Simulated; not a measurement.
# PtCoF6, PBE +U: a self-consistent calculation at fixed positions

Program: an electronic-structure code (development build), plane waves with its own PAW datasets. The cell is strained, with displaced atoms. It was generated, and needn't be a real material.

## Input

Lengths are in Å, energies in eV and positions fractional. Keys for the starting density, mixing and convergence are left out.

```yaml
crystal:
  lattice:
    - [5.161623, -0.012836, -0.034181]
    - [-2.591928, 4.428681, 0.050934]
    - [-0.024058, -2.912193, 4.421155]
  atoms:
    - { symbol: Pt, position: [0.971292, 0.954556, 0.999072] }
    - { symbol: Co, position: [0.493632, 0.995211, 0.446089] }
    - { symbol: F, position: [0.241682, 0.870075, 0.755653] }
    - { symbol: F, position: [0.856529, 0.114057, 0.787631] }
    - { symbol: F, position: [0.645312, 0.521624, 0.755947] }
    - { symbol: F, position: [0.729919, 0.063228, 0.203142] }
    - { symbol: F, position: [0.110212, 0.866828, 0.244057] }
    - { symbol: F, position: [0.356877, 0.455132, 0.218238] }
kpoints:
  mp_grid: { grid: [4, 5, 4], shift: [0.5, 0.5, 0.5] }
magnetization:
  spin_polarized: true
scf:
  occupations: { method: fermi_dirac }
hamiltonian:
  pseudopotentials: { kind: paw }
  xc: pbe
  hubbard:
    projectors: all-electron-ortho-atomic
    sites: [{ species: Co, l: d, u: 2.13, j: 0.9 }]
basis:
  ecutwfc: 420
```

## Result

- Free energy: -22492.2919 eV per cell, -2811.5365 eV per atom (its zero depends on the PAW datasets)
- Energy extrapolated to zero smearing: -22492.2919 eV per cell
- Valence electrons: 77
- k-points at the start of the run: 40
- Spin: collinear
- Total spin moment of the cell: about 3.0 μB

Electrons near each atom are the smooth valence density's integral over a sphere (radii in Å: Pt 1.40, Co 1.39, F 0.96). The spheres may overlap, only waves up to 11 Å⁻¹ are summed, and the values aren't ionic charges. The spin moments are the program's own, from other spheres that don't overlap.

| Atom | Electrons | Spin moment, μB |
|---|---|---|
| Pt 1 | 18.65 | 0.03 |
| Co 2 | 16.62 | 2.42 |
| F 3 | 6.70 | 0.02 |
| F 4 | 6.75 | 0.02 |
| F 5 | 6.93 | 0.03 |
| F 6 | 6.90 | 0.05 |
| F 7 | 6.87 | 0.04 |
| F 8 | 6.72 | 0.04 |

Eigenvalues of the Hubbard occupation matrices (spin up; spin down):

- Co 2 3d: 0.98 0.99 1.00 1.00 1.00; 0.07 0.10 0.12 0.98 0.99

Long-wave Fourier components of the smooth valence density, as the integral over the cell of the density times exp(-iG·r), in electrons:

| h k l | d, Å | Re | Im |
|---|---|---|---|
| 0 0 1 | 4.443 | 5.44 | -4.39 |
| 1 -1 0 | 4.261 | 1.28 | -1.38 |
| 1 0 0 | 4.215 | -0.44 | 2.65 |
| 0 1 -1 | 4.177 | 1.81 | 7.27 |
| 0 1 0 | 3.712 | 31.7 | 5.57 |
| 1 0 -1 | 3.706 | 31.0 | -0.20 |
| 1 -1 1 | 3.677 | 29.9 | 4.05 |
| 1 -1 -1 | 2.697 | 16.3 | -0.28 |
| 1 0 1 | 2.662 | 14.9 | 7.55 |
| 0 1 -2 | 2.641 | 13.7 | -7.39 |
| 2 -1 0 | 2.581 | 6.13 | 0.39 |
| 1 -2 1 | 2.565 | 7.23 | 1.19 |
| 1 1 -1 | 2.554 | 5.06 | 0.29 |
| 0 1 1 | 2.299 | -1.74 | -3.68 |

This state isn't known to be the ground state.
